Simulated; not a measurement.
# YRh, PBE0: a self-consistent calculation at fixed positions

Program: an electronic-structure code (development build), plane waves with its own PAW datasets. The cell is a known structure type with other elements put in, at an estimated volume. It was generated, and needn't be a real material.

## Input

Lengths are in Å, energies in eV and positions fractional. Keys for the starting density, mixing and convergence are left out.

```yaml
crystal:
  lattice:
    - [3.599276, 0.0, 0.0]
    - [0.0, 3.599276, 0.0]
    - [0.0, 0.0, 3.599276]
  atoms:
    - { symbol: "Y", position: [0.5, 0.5, 0.5] }
    - { symbol: Rh, position: [0.0, 0.0, 0.0] }
kpoints:
  mp_grid: { grid: [3, 3, 3], shift: [0, 0, 0] }
magnetization:
  spin_polarized: false
scf:
  occupations: { method: fermi_dirac }
hamiltonian:
  pseudopotentials: { kind: paw }
  xc: pbe0
basis:
  ecutwfc: 420
```

## Result

The hybrid ran on the mesh above. Its free energy and density were then corrected to a 5×5×5 mesh, by adding the change that a PBE run showed between the two meshes.

- Free energy: -10256.9136 eV per cell, -5128.4568 eV per atom (its zero depends on the PAW datasets)
- Valence electrons: 28
- k-points at the start of the run: 4
- Spin: not polarised

Electrons near each atom are the smooth valence density's integral over a sphere (radii in Å: Y 1.40, Rh 1.40). The spheres may overlap, only waves up to 11 Å⁻¹ are summed, and the values aren't ionic charges.

| Atom | Electrons |
|---|---|
| Y 1 | 8.74 |
| Rh 2 | 16.09 |

Long-wave Fourier components of the smooth valence density, as its integral over the cell times exp(-iG·r), in electrons:

| h k l | d, Å | Re | Im |
|---|---|---|---|
| 0 0 1 | 3.599 | 6.07 | 0.00 |
| 0 1 0 | 3.599 | 6.07 | 0.00 |
| 1 0 0 | 3.599 | 6.07 | 0.00 |
| 0 1 1 | 2.545 | 13.3 | 0.00 |
| 0 1 -1 | 2.545 | 13.3 | 0.00 |
| 1 0 1 | 2.545 | 13.3 | 0.00 |
| 1 0 -1 | 2.545 | 13.3 | 0.00 |
| 1 1 0 | 2.545 | 13.3 | 0.00 |
| 1 -1 0 | 2.545 | 13.3 | 0.00 |
| 1 1 1 | 2.078 | 3.90 | 0.00 |
| 1 1 -1 | 2.078 | 3.90 | 0.00 |
| 1 -1 1 | 2.078 | 3.90 | 0.00 |
| 1 -1 -1 | 2.078 | 3.90 | 0.00 |
| 0 0 2 | 1.800 | 7.80 | 0.00 |

This state isn't known to be the ground state.
